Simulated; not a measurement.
# Pt2SiSnTe, PBE: a self-consistent calculation at fixed positions

Program: an electronic-structure code (development build), plane waves with its own PAW datasets. The cell is a stack of two films. It was generated, and needn't be a real material.

## Input

Lengths are in Å, energies in eV and positions fractional. Keys for the starting density, mixing and convergence are left out.

```yaml
crystal:
  lattice:
    - [4.071183, -0.000845, 0.00733]
    - [2.034844, 3.608408, 0.005682]
    - [0.012581, 0.003914, 6.957514]
  atoms:
    - { symbol: Pt, position: [0.262098, 0.006541, 0.099428] }
    - { symbol: Pt, position: [0.620211, 0.381342, 0.313702] }
    - { symbol: Si, position: [0.98335, 0.648595, 0.216972] }
    - { symbol: Sn, position: [0.406461, 0.70081, 0.590202] }
    - { symbol: Te, position: [0.057498, 0.408236, 0.832742] }
kpoints:
  mp_grid: { grid: [5, 5, 3], shift: [0.0, 0.5, 0.5] }
magnetization:
  spin_polarized: false
scf:
  occupations: { method: fermi_dirac, width: 0.0298 }
  lower_state_search: "off"
hamiltonian:
  pseudopotentials: { kind: paw }
  xc: pbe
basis:
  ecutwfc: 420
```

## Result

- Free energy: -38685.0870 eV per cell, -7737.0174 eV per atom (its zero depends on the PAW datasets)
- Energy extrapolated to zero smearing: -38685.0828 eV per cell
- Valence electrons: 70
- k-points at the start of the run: 38
- Spin: not polarised

Electrons near each atom are the smooth valence density's integral over a sphere (radii in Å: Pt 1.40, Si 1.40, Sn 1.40, Te 1.40). The spheres may overlap, only waves up to 11 Å⁻¹ are summed, and the values aren't ionic charges.

| Atom | Electrons |
|---|---|
| Pt 1 | 17.34 |
| Pt 2 | 17.46 |
| Si 3 | 3.89 |
| Sn 4 | 12.55 |
| Te 5 | 14.36 |

Long-wave Fourier components of the smooth valence density, as its integral over the cell times exp(-iG·r), in electrons:

| h k l | d, Å | Re | Im |
|---|---|---|---|
| 0 0 1 | 6.957 | 4.12 | -8.60 |
| 0 1 0 | 3.609 | -9.54 | -4.76 |
| 1 0 0 | 3.547 | -6.18 | -12.6 |
| 1 1 0 | 3.545 | 6.76 | -19.4 |
| 0 0 2 | 3.479 | -7.45 | -2.56 |
| 0 1 1 | 3.205 | 4.46 | -13.4 |
| 0 1 -1 | 3.202 | 16.8 | 0.09 |
| 1 1 1 | 3.164 | -17.2 | -19.1 |
| 1 0 1 | 3.163 | 19.5 | 1.18 |
| 1 0 -1 | 3.156 | 7.13 | -21.1 |
| 1 1 -1 | 3.154 | -14.8 | 8.16 |
| 0 1 2 | 2.506 | 23.8 | -8.38 |
| 0 1 -2 | 2.503 | -3.49 | 25.5 |
| 1 1 2 | 2.488 | -10.5 | -7.86 |

This state isn't known to be the ground state.
